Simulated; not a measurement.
# Sr4Al2N6, r2SCAN: a self-consistent calculation at fixed positions

Program: an electronic-structure code (development build), plane waves with its own PAW datasets. The cell is a known structure type with other elements put in, then strained and with its atoms displaced. It was generated, and needn't be a real material.

## Input

Lengths are in Å, energies in eV and positions fractional. Keys for the starting density, mixing and convergence are left out.

```yaml
crystal:
  lattice:
    - [5.60966, -0.033096, 0.105119]
    - [2.489197, 5.505251, 0.045504]
    - [2.551005, 1.012242, 6.069349]
  atoms:
    - { symbol: Sr, position: [0.355035, 0.07307, 0.830112] }
    - { symbol: Sr, position: [0.669652, 0.910463, 0.196998] }
    - { symbol: Sr, position: [0.110053, 0.683037, 0.646886] }
    - { symbol: Sr, position: [0.897985, 0.31696, 0.309894] }
    - { symbol: Al, position: [0.372718, 0.565587, 0.219325] }
    - { symbol: Al, position: [0.640417, 0.440922, 0.772948] }
    - { symbol: "N", position: [0.146676, 0.859356, 0.243799] }
    - { symbol: "N", position: [0.832943, 0.162384, 0.777417] }
    - { symbol: "N", position: [0.317497, 0.406287, 0.963929] }
    - { symbol: "N", position: [0.680757, 0.626096, 0.973501] }
    - { symbol: "N", position: [0.45889, 0.311653, 0.408109] }
    - { symbol: "N", position: [0.582576, 0.688146, 0.61035] }
kpoints:
  mp_grid: { grid: [4, 4, 3], shift: [0.0, 0.5, 0.0] }
magnetization:
  spin_polarized: false
scf:
  occupations: { method: cold, width: 0.0151 }
  lower_state_search: "off"
hamiltonian:
  pseudopotentials: { kind: paw }
  xc: r2scan
basis:
  ecutwfc: 500
```

## Result

- Free energy: -17613.1809 eV per cell, -1467.7651 eV per atom (its zero depends on the PAW datasets)
- Energy extrapolated to zero smearing: -17613.1808 eV per cell
- Valence electrons: 76
- k-points at the start of the run: 24
- Spin: not polarised

Electrons near each atom are the smooth valence density's integral over a sphere (radii in Å: Sr 1.40, Al 1.40, N 1.02). The spheres may overlap, only waves up to 11 Å⁻¹ are summed, and the values aren't ionic charges.

| Atom | Electrons |
|---|---|
| Sr 1 | 8.17 |
| Sr 2 | 8.11 |
| Sr 3 | 8.17 |
| Sr 4 | 8.21 |
| Al 5 | 4.01 |
| Al 6 | 5.31 |
| N 7 | 4.88 |
| N 8 | 4.87 |
| N 9 | 4.80 |
| N 10 | 4.78 |
| N 11 | 4.90 |
| N 12 | 4.92 |

Long-wave Fourier components of the smooth valence density, as its integral over the cell times exp(-iG·r), in electrons:

| h k l | d, Å | Re | Im |
|---|---|---|---|
| 0 0 1 | 6.021 | 1.92 | 0.68 |
| 0 1 0 | 5.441 | -1.46 | 1.06 |
| 1 0 0 | 4.862 | -5.81 | 1.76 |
| 1 1 1 | 4.611 | -7.34 | -3.02 |
| 1 0 1 | 4.553 | 1.27 | -2.47 |
| 0 1 1 | 4.424 | 2.33 | -2.98 |
| 1 1 0 | 4.412 | 0.47 | 0.34 |
| 0 1 -1 | 3.736 | 4.18 | 0.66 |
| 1 0 -1 | 3.305 | -7.86 | 2.40 |
| 1 1 2 | 3.196 | -1.52 | 1.94 |
| 1 -1 0 | 3.150 | 0.02 | -0.06 |
| 1 0 2 | 3.024 | -5.97 | -5.13 |
| 0 0 2 | 3.010 | -10.1 | 3.15 |
| 1 1 -1 | 3.003 | -5.63 | -0.72 |

This state isn't known to be the ground state.
